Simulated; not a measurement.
# B6Th, r2SCAN: a self-consistent calculation at fixed positions

Program: an electronic-structure code (development build), plane waves with its own PAW datasets. The cell is a known structure type with other elements put in, at an estimated volume, with no exact symmetry. It was generated, and needn't be a real material.

## Input

Lengths are in Å, energies in eV and positions fractional. Keys for the starting density, mixing and convergence are left out.

```yaml
crystal:
  lattice:
    - [4.06342269, -0.01924787, 0.00153407]
    - [-0.01924787, 4.06382358, 0.01471819]
    - [0.00153407, 0.01471819, 4.05221281]
  atoms:
    - { symbol: B, position: [0.220106, 0.498824, 0.473452] }
    - { symbol: B, position: [0.48756, 0.218728, 0.46168] }
    - { symbol: B, position: [0.804917, 0.48966, 0.467799] }
    - { symbol: B, position: [0.488579, 0.849988, 0.524703] }
    - { symbol: B, position: [0.503349, 0.520722, 0.200511] }
    - { symbol: B, position: [0.519481, 0.516593, 0.829472] }
    - { symbol: Th, position: [0.020133, 0.002514, 0.002062] }
kpoints:
  mp_grid: { grid: [5, 5, 5], shift: [0.5, 0.5, 0.0] }
magnetization:
  spin_polarized: false
scf:
  occupations: { method: fermi_dirac }
  lower_state_search: "off"
hamiltonian:
  pseudopotentials: { kind: paw }
  xc: r2scan
basis:
  ecutwfc: 500
```

## Result

- Free energy: -14185.9857 eV per cell, -2026.5694 eV per atom (its zero depends on the PAW datasets)
- Energy extrapolated to zero smearing: -14185.9527 eV per cell
- Valence electrons: 30
- k-points at the start of the run: 63
- Spin: not polarised

Electrons near each atom are the smooth valence density's integral over a sphere (radii in Å: B 1.15, Th 1.40). The spheres may overlap, only waves up to 11 Å⁻¹ are summed, and the values aren't ionic charges.

| Atom | Electrons |
|---|---|
| B 1 | 3.84 |
| B 2 | 4.07 |
| B 3 | 3.59 |
| B 4 | 3.54 |
| B 5 | 4.15 |
| B 6 | 3.52 |
| Th 7 | 8.57 |

Long-wave Fourier components of the smooth valence density, as its integral over the cell times exp(-iG·r), in electrons:

| h k l | d, Å | Re | Im |
|---|---|---|---|
| 0 1 0 | 4.064 | -0.24 | -0.13 |
| 1 0 0 | 4.063 | -0.83 | -0.91 |
| 0 0 1 | 4.052 | -0.12 | -1.19 |
| 1 -1 0 | 2.887 | 4.33 | -0.54 |
| 0 1 1 | 2.880 | 3.49 | 1.14 |
| 1 0 1 | 2.870 | 4.14 | 0.04 |
| 1 0 -1 | 2.868 | 4.35 | -0.15 |
| 1 1 0 | 2.860 | 4.26 | -0.77 |
| 0 1 -1 | 2.859 | 4.38 | -0.22 |
| 1 -1 -1 | 2.356 | 4.33 | 0.09 |
| 1 -1 1 | 2.346 | 3.76 | -0.15 |
| 1 1 1 | 2.343 | 4.30 | -0.73 |
| 1 1 -1 | 2.330 | 3.48 | -0.52 |
| 0 2 0 | 2.032 | 2.80 | 0.11 |

This state isn't known to be the ground state.
